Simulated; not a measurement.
# H4Er2, r2SCAN: a self-consistent calculation at fixed positions

Program: an electronic-structure code (development build), plane waves with its own PAW datasets. The cell is a known structure type with other elements put in, at an estimated volume. It was generated, and needn't be a real material.

## Input

Lengths are in Å, energies in eV and positions fractional. Keys for the starting density, mixing and convergence are left out.

```yaml
crystal:
  lattice:
    - [2.60074804, 2.60074804, 5.20149608]
    - [-2.60074804, 2.60074804, 0.0]
    - [2.60074804, 2.60074804, 0.0]
  atoms:
    - { symbol: H, position: [0.25, 0.0, 0.25] }
    - { symbol: H, position: [0.75, 0.5, 0.25] }
    - { symbol: H, position: [0.25, 0.5, 0.75] }
    - { symbol: H, position: [0.75, 0.0, 0.75] }
    - { symbol: Er, position: [0.0, 0.0, 0.0], spin: 3.0 }
    - { symbol: Er, position: [0.5, 0.5, 0.0], spin: -3.0 }
kpoints:
  mp_grid: { grid: [4, 5, 6], shift: [0.0, 0.5, 0.5] }
magnetization:
  spin_polarized: true
scf:
  occupations: { method: gaussian, width: 0.0265 }
hamiltonian:
  pseudopotentials: { kind: paw }
  xc: r2scan
basis:
  ecutwfc: 500
```

## Result

- Free energy: -24267.7299 eV per cell, -4044.6217 eV per atom (its zero depends on the PAW datasets)
- Energy extrapolated to zero smearing: -24267.7295 eV per cell
- Valence electrons: 48
- k-points at the start of the run: 36
- Spin: collinear
- Total spin moment of the cell: about 0.0 μB

Electrons near each atom are the smooth valence density's integral over a sphere (radii in Å: H 0.66, Er 1.40). The spheres may overlap, only waves up to 11 Å⁻¹ are summed, and the values aren't ionic charges. The spin moments are the program's own, from other spheres that don't overlap.

| Atom | Electrons | Spin moment, μB |
|---|---|---|
| H 1 | 0.70 | 0.00 |
| H 2 | 0.70 | 0.00 |
| H 3 | 0.70 | 0.00 |
| H 4 | 0.70 | 0.00 |
| Er 5 | 19.81 | 2.88 |
| Er 6 | 19.81 | -2.88 |

Long-wave Fourier components of the smooth valence density, as its integral over the cell times exp(-iG·r), in electrons:

| h k l | d, Å | Re | Im |
|---|---|---|---|
| 2 0 1 | 3.003 | 28.7 | 0.00 |
| 0 0 1 | 3.003 | 28.7 | 0.00 |
| 1 1 0 | 3.003 | 28.7 | 0.00 |
| 1 -1 0 | 3.003 | 28.7 | 0.00 |
| 1 1 1 | 2.601 | 23.3 | 0.00 |
| 1 -1 1 | 2.601 | 23.3 | 0.00 |
| 2 0 0 | 2.601 | 23.3 | 0.00 |
| 0 2 0 | 1.839 | 20.0 | 0.00 |
| 1 1 -1 | 1.839 | 20.0 | 0.00 |
| 1 -1 -1 | 1.839 | 20.0 | 0.00 |
| 2 0 2 | 1.839 | 20.0 | 0.00 |
| 3 1 1 | 1.839 | 20.0 | 0.00 |
| 3 -1 1 | 1.839 | 20.0 | 0.00 |
| 0 2 1 | 1.568 | 14.3 | 0.00 |

This state isn't known to be the ground state. An open f shell has many self-consistent states, and a run often ends in a higher one.
